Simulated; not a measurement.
# O6Ti2Hg2, r2SCAN: a self-consistent calculation at fixed positions

Program: an electronic-structure code (development build), plane waves with its own PAW datasets. The cell matches entry 1528887 of the Crystallography Open Database, at 0.986 times its volume per atom.

## Input

Lengths are in Å, energies in eV and positions fractional. Keys for the starting density, mixing and convergence are left out.

```yaml
crystal:
  lattice:
    - [2.676171, 4.635263, 0.0]
    - [-2.676171, 4.635263, 0.0]
    - [-2.676171, 1.545084, 4.512951]
  atoms:
    - { symbol: O, position: [0.665, 0.085, 0.75] }
    - { symbol: O, position: [0.25, 0.915, 0.75] }
    - { symbol: O, position: [0.835, 0.5, 0.75] }
    - { symbol: O, position: [0.75, 0.085, 0.25] }
    - { symbol: O, position: [0.335, 0.915, 0.25] }
    - { symbol: O, position: [0.165, 0.5, 0.25] }
    - { symbol: Ti, position: [0.0, 0.0, 0.0] }
    - { symbol: Ti, position: [0.5, 0.0, 0.5] }
    - { symbol: Hg, position: [0.25, 0.5, 0.75] }
    - { symbol: Hg, position: [0.75, 0.5, 0.25] }
kpoints:
  mp_grid: { grid: [4, 5, 4], shift: [0.5, 0.0, 0.0] }
magnetization:
  spin_polarized: false
scf:
  occupations: { method: cold, width: 0.0147 }
  lower_state_search: "off"
hamiltonian:
  pseudopotentials: { kind: paw }
  xc: r2scan
basis:
  ecutwfc: 500
```

## Result

- Free energy: -36081.1202 eV per cell, -3608.1120 eV per atom (its zero depends on the PAW datasets)
- Energy extrapolated to zero smearing: -36081.1202 eV per cell
- Valence electrons: 100
- k-points at the start of the run: 40
- Spin: not polarised

Electrons near each atom are the smooth valence density's integral over a sphere (radii in Å: O 0.95, Ti 1.40, Hg 1.40). The spheres may overlap, only waves up to 11 Å⁻¹ are summed, and the values aren't ionic charges.

| Atom | Electrons |
|---|---|
| O 1 | 5.74 |
| O 2 | 5.74 |
| O 3 | 5.74 |
| O 4 | 5.74 |
| O 5 | 5.74 |
| O 6 | 5.74 |
| Ti 7 | 11.84 |
| Ti 8 | 11.84 |
| Hg 9 | 18.51 |
| Hg 10 | 18.51 |

Long-wave Fourier components of the smooth valence density, as its integral over the cell times exp(-iG·r), in electrons:

| h k l | d, Å | Re | Im |
|---|---|---|---|
| 0 1 0 | 3.825 | -5.33 | 0.00 |
| 1 0 -1 | 3.825 | -5.33 | 0.00 |
| 1 1 1 | 3.825 | -5.33 | 0.00 |
| 1 1 -1 | 2.733 | 30.1 | 0.00 |
| 0 1 2 | 2.733 | 30.1 | 0.00 |
| 1 0 1 | 2.733 | 30.1 | 0.00 |
| 1 2 1 | 2.676 | 25.3 | 0.00 |
| 1 -1 -1 | 2.676 | 25.3 | 0.00 |
| 2 1 0 | 2.676 | 25.3 | 0.00 |
| 1 2 0 | 2.302 | 13.7 | 0.00 |
| 1 -1 0 | 2.302 | -13.7 | 0.00 |
| 2 1 1 | 2.302 | 13.7 | 0.00 |
| 2 1 -1 | 2.302 | -13.7 | 0.00 |
| 1 2 2 | 2.302 | -13.7 | 0.00 |

This state isn't known to be the ground state.
